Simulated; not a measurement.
# TaBr4, r2SCAN: a self-consistent calculation at fixed positions

Program: an electronic-structure code (development build), plane waves with its own PAW datasets. The system is an isolated atom, molecule or cluster in a periodic box.

## Input

Lengths are in Å, energies in eV and positions fractional. Keys for the starting density, mixing and convergence are left out.

```yaml
crystal:
  lattice:
    - [14.539909, 0.0, 0.0]
    - [0.0, 10.708724, 0.0]
    - [0.0, 0.0, 14.492599]
  atoms:
    - { symbol: Ta, position: [0.499286615, 0.496965502, 0.500033139] }
    - { symbol: Br, position: [0.328102826, 0.445485871, 0.404913515] }
    - { symbol: Br, position: [0.600651536, 0.457312309, 0.329173886] }
    - { symbol: Br, position: [0.671897174, 0.554514129, 0.595071925] }
    - { symbol: Br, position: [0.398988724, 0.537665399, 0.670826114] }
kpoints:
  mp_grid: { grid: [1, 1, 1], shift: [0.0, 0.0, 0.0] }
magnetization:
  spin_polarized: true
scf:
  occupations: { method: fermi_dirac }
hamiltonian:
  pseudopotentials: { kind: paw }
  xc: r2scan
basis:
  ecutwfc: 500
```

## Result

- Free energy: -21115.0650 eV per cell, -4223.0130 eV per atom (its zero depends on the PAW datasets)
- Energy extrapolated to zero smearing: -21115.0622 eV per cell
- Valence electrons: 41
- k-points at the start of the run: 1
- Spin: collinear
- Total spin moment of the cell: about 1.0 μB

Electrons near each atom are the smooth valence density's integral over a sphere (radii in Å: Ta 1.40, Br 1.40). The spheres may overlap, only waves up to 11 Å⁻¹ are summed, and the values aren't ionic charges. The spin moments are the program's own, from other spheres that don't overlap.

| Atom | Electrons | Spin moment, μB |
|---|---|---|
| Ta 1 | 10.34 | 0.90 |
| Br 2 | 5.92 | -0.07 |
| Br 3 | 5.92 | -0.07 |
| Br 4 | 5.92 | -0.07 |
| Br 5 | 5.92 | -0.07 |

Long-wave Fourier components of the smooth valence density, as its integral over the cell times exp(-iG·r), in electrons:

| h k l | d, Å | Re | Im |
|---|---|---|---|
| 1 0 0 | 14.540 | -29.6 | -0.06 |
| 0 0 1 | 14.493 | -29.9 | 0.01 |
| 0 1 0 | 10.709 | -37.0 | -0.42 |
| 1 0 1 | 10.264 | 22.1 | 0.06 |
| 1 0 -1 | 10.264 | 21.5 | 0.05 |
| 1 1 0 | 8.623 | 25.0 | 0.46 |
| 1 -1 0 | 8.623 | 28.8 | -0.29 |
| 0 1 1 | 8.613 | 22.0 | 0.26 |
| 0 1 -1 | 8.613 | 32.3 | 0.35 |
| 1 1 1 | 7.410 | -15.0 | -0.41 |
| 1 1 -1 | 7.410 | -20.7 | -0.28 |
| 1 -1 1 | 7.410 | -25.9 | 0.34 |
| 1 -1 -1 | 7.410 | -18.4 | 0.09 |
| 2 0 0 | 7.270 | 7.76 | 0.10 |

This state isn't known to be the ground state.
